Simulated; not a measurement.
# Rh2BaB2, PBE: a self-consistent calculation at fixed positions

Program: an electronic-structure code (development build), plane waves with its own PAW datasets. The cell is strained, with displaced atoms. It was generated, and needn't be a real material.

## Input

Lengths are in Å, energies in eV and positions fractional. Keys for the starting density, mixing and convergence are left out.

```yaml
crystal:
  lattice:
    - [-0.081482, 3.693987, 0.043825]
    - [3.871008, -0.081482, -0.088129]
    - [2.021386, 1.743285, -5.508503]
  atoms:
    - { symbol: Rh, position: [0.750786, 0.243852, 0.537587] }
    - { symbol: Rh, position: [0.314116, 0.703446, 0.532678] }
    - { symbol: Ba, position: [0.05627, 0.017671, 0.967289] }
    - { symbol: B, position: [0.347141, 0.388006, 0.3537] }
    - { symbol: B, position: [0.699237, 0.651477, 0.656955] }
kpoints:
  mp_grid: { grid: [5, 5, 4], shift: [0.0, 0.5, 0.0] }
magnetization:
  spin_polarized: false
scf:
  occupations: { method: methfessel_paxton, width: 0.017 }
  lower_state_search: "off"
hamiltonian:
  pseudopotentials: { kind: paw }
  xc: pbe
basis:
  ecutwfc: 420
```

## Result

- Free energy: -19067.0251 eV per cell, -3813.4050 eV per atom (its zero depends on the PAW datasets)
- Energy extrapolated to zero smearing: -19067.0252 eV per cell
- Valence electrons: 50
- k-points at the start of the run: 51
- Spin: not polarised

Electrons near each atom are the smooth valence density's integral over a sphere (radii in Å: Rh 1.40, Ba 1.40, B 1.15). The spheres may overlap, only waves up to 11 Å⁻¹ are summed, and the values aren't ionic charges.

| Atom | Electrons |
|---|---|
| Rh 1 | 17.02 |
| Rh 2 | 17.22 |
| Ba 3 | 7.51 |
| B 4 | 3.12 |
| B 5 | 3.72 |

Long-wave Fourier components of the smooth valence density, as its integral over the cell times exp(-iG·r), in electrons:

| h k l | d, Å | Re | Im |
|---|---|---|---|
| 0 0 1 | 5.481 | -24.6 | 7.95 |
| 0 1 1 | 3.698 | 7.57 | 0.37 |
| 0 1 0 | 3.595 | -0.91 | -0.72 |
| 1 0 0 | 3.521 | -2.05 | -0.34 |
| 1 0 1 | 3.475 | 6.76 | -2.20 |
| 0 0 2 | 2.740 | 19.4 | -7.34 |
| 1 -1 0 | 2.728 | -12.3 | 6.06 |
| 0 1 2 | 2.717 | 1.76 | 1.32 |
| 1 0 -1 | 2.626 | 8.33 | -1.53 |
| 1 1 1 | 2.615 | -13.7 | 3.55 |
| 0 1 -1 | 2.598 | 6.41 | -0.15 |
| 1 0 2 | 2.569 | 1.92 | 1.59 |
| 1 -1 -1 | 2.490 | 17.2 | -3.51 |
| 1 -1 1 | 2.397 | 14.8 | -9.12 |

This state isn't known to be the ground state.
